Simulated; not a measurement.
# C2CuRb, PBEsol: a self-consistent calculation at fixed positions

Program: an electronic-structure code (development build), plane waves with its own PAW datasets. The cell is a slab in vacuum. It was generated, and needn't be a real material.

## Input

Lengths are in Å, energies in eV and positions fractional. Keys for the starting density, mixing and convergence are left out.

```yaml
crystal:
  lattice:
    - [4.511696, 0.0, 0.0]
    - [0.112915, 4.264224, 0.0]
    - [0.0, 0.0, 20.04010428]
  atoms:
    - { symbol: C, position: [0.995325, 0.012039, 0.42414949] }
    - { symbol: C, position: [0.008782, 0.987544, 0.4866758] }
    - { symbol: Cu, position: [0.03212, 0.96028, 0.57585051] }
    - { symbol: Rb, position: [0.507756, 0.489304, 0.45706184] }
kpoints:
  mp_grid: { grid: [4, 4, 1], shift: [0.5, 0.5, 0.0] }
magnetization:
  spin_polarized: false
scf:
  occupations: { method: gaussian, width: 0.1475 }
  lower_state_search: "off"
hamiltonian:
  pseudopotentials: { kind: paw }
  xc: pbesol
efield:
  axis: 3
  dipole_correction: true
  amplitude: 0.257
basis:
  ecutwfc: 420
```

## Result

- Free energy: -10294.2032 eV per cell, -2573.5508 eV per atom (its zero depends on the PAW datasets)
- Energy extrapolated to zero smearing: -10294.2032 eV per cell
- Valence electrons: 36
- k-points at the start of the run: 8
- Spin: not polarised

Electrons near each atom are the smooth valence density's integral over a sphere (radii in Å: C 1.06, Cu 1.40, Rb 1.40). The spheres may overlap, only waves up to 11 Å⁻¹ are summed, and the values aren't ionic charges.

| Atom | Electrons |
|---|---|
| C 1 | 4.03 |
| C 2 | 4.32 |
| Cu 3 | 18.46 |
| Rb 4 | 7.45 |

Long-wave Fourier components of the smooth valence density, as its integral over the cell times exp(-iG·r), in electrons:

| h k l | d, Å | Re | Im |
|---|---|---|---|
| 0 0 1 | 20.040 | -32.7 | 4.03 |
| 0 0 2 | 10.020 | 23.8 | -6.89 |
| 0 0 3 | 6.680 | -11.8 | 7.73 |
| 0 0 4 | 5.010 | -0.33 | -6.18 |
| 1 0 0 | 4.510 | 16.7 | -3.09 |
| 1 0 1 | 4.400 | -13.0 | 9.91 |
| 1 0 -1 | 4.400 | -16.3 | -4.44 |
| 0 1 0 | 4.264 | 16.3 | 3.62 |
| 0 1 1 | 4.171 | -16.3 | 3.79 |
| 0 1 -1 | 4.171 | -12.3 | -10.2 |
| 1 0 2 | 4.113 | 6.31 | -14.5 |
| 1 0 -2 | 4.113 | 12.0 | 11.0 |
| 0 0 5 | 4.008 | 9.80 | 2.55 |
| 0 1 2 | 3.924 | 12.5 | -10.4 |

This state isn't known to be the ground state.
